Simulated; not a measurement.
# LaB6, PBE: a self-consistent calculation at fixed positions

Program: an electronic-structure code (development build), plane waves with its own PAW datasets. The cell is strained, with displaced atoms. It was generated, and needn't be a real material.

## Input

Lengths are in Å, energies in eV and positions fractional. Keys for the starting density, mixing and convergence are left out.

```yaml
crystal:
  lattice:
    - [4.017942, -0.042619, -0.096244]
    - [-0.042619, 4.265442, 0.003011]
    - [-0.096244, 0.003011, 4.141925]
  atoms:
    - { symbol: La, position: [0.959995, 0.012342, 0.050285] }
    - { symbol: B, position: [0.130771, 0.473722, 0.516344] }
    - { symbol: B, position: [0.543419, 0.189061, 0.518129] }
    - { symbol: B, position: [0.812161, 0.480203, 0.420366] }
    - { symbol: B, position: [0.464607, 0.798868, 0.472247] }
    - { symbol: B, position: [0.516612, 0.496152, 0.174142] }
    - { symbol: B, position: [0.553908, 0.530142, 0.705198] }
kpoints:
  mp_grid: { grid: [5, 4, 4], shift: [0.0, 0.0, 0.0] }
magnetization:
  spin_polarized: false
scf:
  occupations: { method: fermi_dirac, width: 0.1116 }
  lower_state_search: "off"
hamiltonian:
  pseudopotentials: { kind: paw }
  xc: pbe
basis:
  ecutwfc: 420
```

## Result

- Free energy: -7183.8596 eV per cell, -1026.2657 eV per atom (its zero depends on the PAW datasets)
- Energy extrapolated to zero smearing: -7183.8298 eV per cell
- Valence electrons: 29
- k-points at the start of the run: 42
- Spin: not polarised

Electrons near each atom are the smooth valence density's integral over a sphere (radii in Å: La 1.40, B 1.15). The spheres may overlap, only waves up to 11 Å⁻¹ are summed, and the values aren't ionic charges.

| Atom | Electrons |
|---|---|
| La 1 | 8.31 |
| B 2 | 3.50 |
| B 3 | 3.45 |
| B 4 | 4.38 |
| B 5 | 3.52 |
| B 6 | 3.32 |
| B 7 | 3.75 |

Long-wave Fourier components of the smooth valence density, as its integral over the cell times exp(-iG·r), in electrons:

| h k l | d, Å | Re | Im |
|---|---|---|---|
| 0 1 0 | 4.265 | -0.51 | -0.70 |
| 0 0 1 | 4.138 | -1.58 | -2.76 |
| 1 0 0 | 4.014 | 0.27 | 2.94 |
| 0 1 1 | 2.971 | 5.06 | -0.78 |
| 0 1 -1 | 2.969 | 5.25 | 0.76 |
| 1 -1 0 | 2.953 | 3.34 | 0.88 |
| 1 0 -1 | 2.952 | 3.88 | 2.03 |
| 1 1 0 | 2.893 | 4.43 | -0.79 |
| 1 0 1 | 2.816 | 4.67 | -0.76 |
| 1 -1 -1 | 2.445 | 4.76 | 1.11 |
| 1 1 -1 | 2.409 | 4.13 | 1.55 |
| 1 -1 1 | 2.365 | 4.32 | 0.33 |
| 1 1 1 | 2.335 | 3.21 | 0.19 |
| 0 2 0 | 2.132 | 3.34 | -0.18 |

This state isn't known to be the ground state.
